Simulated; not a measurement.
# Rb4S4Mn2, a composed functional +U: a self-consistent calculation at fixed positions

Program: an electronic-structure code (development build), plane waves with its own PAW datasets. The cell is a known structure type with other elements put in, at an estimated volume. It was generated, and needn't be a real material.

## Input

Lengths are in Å, energies in eV and positions fractional. Keys for the starting density, mixing and convergence are left out.

```yaml
crystal:
  lattice:
    - [0.0, 0.0, 6.375233]
    - [7.12971, 0.0, 0.0]
    - [3.564855, 6.648222, -3.187616]
  atoms:
    - { symbol: Rb, position: [0.14753, 0.19177, 0.29506] }
    - { symbol: Rb, position: [0.85247, 0.80823, 0.70494] }
    - { symbol: Rb, position: [0.35247, 0.48683, 0.70494] }
    - { symbol: Rb, position: [0.64753, 0.51317, 0.29506] }
    - { symbol: S, position: [0.89752, 0.29268, 0.79504] }
    - { symbol: S, position: [0.10248, 0.70732, 0.20496] }
    - { symbol: S, position: [0.60248, 0.08772, 0.20496] }
    - { symbol: S, position: [0.39752, 0.91228, 0.79504] }
    - { symbol: Mn, position: [0.25, 0.0, 0.0] }
    - { symbol: Mn, position: [0.75, 0.0, 0.0] }
kpoints:
  mp_grid: { grid: [3, 3, 3], shift: [0.0, 0.0, 0.0] }
magnetization:
  spin_polarized: false
scf:
  occupations: { method: fermi_dirac, width: 0.0924 }
  lower_state_search: "off"
hamiltonian:
  pseudopotentials: { kind: paw }
  xc:
    exchange: { pbe: { weight: 1.0, kappa: 0.708, mu: 0.1295 } }
    correlation: lyp
  hubbard:
    projectors: all-electron-ortho-atomic
    sites: [{ species: Mn, l: d, u_eff: 1.69 }]
basis:
  ecutwfc: 420
```

## Result

- Free energy: -24123.1584 eV per cell, -2412.3158 eV per atom (its zero depends on the PAW datasets)
- Energy extrapolated to zero smearing: -24123.0138 eV per cell
- Valence electrons: 90
- k-points at the start of the run: 8
- Spin: not polarised

Electrons near each atom are the smooth valence density's integral over a sphere (radii in Å: Rb 1.40, S 1.32, Mn 1.40). The spheres may overlap, only waves up to 11 Å⁻¹ are summed, and the values aren't ionic charges.

| Atom | Electrons |
|---|---|
| Rb 1 | 7.46 |
| Rb 2 | 7.46 |
| Rb 3 | 7.46 |
| Rb 4 | 7.46 |
| S 5 | 5.25 |
| S 6 | 5.25 |
| S 7 | 5.25 |
| S 8 | 5.25 |
| Mn 9 | 14.19 |
| Mn 10 | 14.19 |

Eigenvalues of the Hubbard occupation matrices (for one spin):

- Mn 9 3d: 0.30 0.32 0.41 0.91 0.98
- Mn 10 3d: 0.30 0.32 0.41 0.91 0.98

Long-wave Fourier components of the smooth valence density, as its integral over the cell times exp(-iG·r), in electrons:

| h k l | d, Å | Re | Im |
|---|---|---|---|
| 0 0 1 | 6.648 | 25.1 | 0.00 |
| 0 1 0 | 6.283 | 24.0 | 0.00 |
| 0 1 1 | 6.283 | 24.0 | 0.00 |
| 1 1 -1 | 3.866 | 4.08 | 0.00 |
| 1 -1 -2 | 3.866 | -4.08 | 0.00 |
| 1 1 1 | 3.866 | -4.08 | 0.00 |
| 1 -1 0 | 3.866 | 4.08 | 0.00 |
| 0 1 2 | 3.764 | 31.7 | 0.00 |
| 0 1 -1 | 3.764 | 31.7 | 0.00 |
| 0 2 1 | 3.565 | 3.82 | 0.00 |
| 0 0 2 | 3.324 | -4.51 | 0.00 |
| 2 0 -1 | 3.188 | 8.23 | 0.00 |
| 0 2 0 | 3.142 | 20.9 | 0.00 |
| 0 2 2 | 3.142 | 20.9 | 0.00 |

A later search on this cell and these settings reached a state 1.0 meV per atom lower, so the state above isn't the ground state.
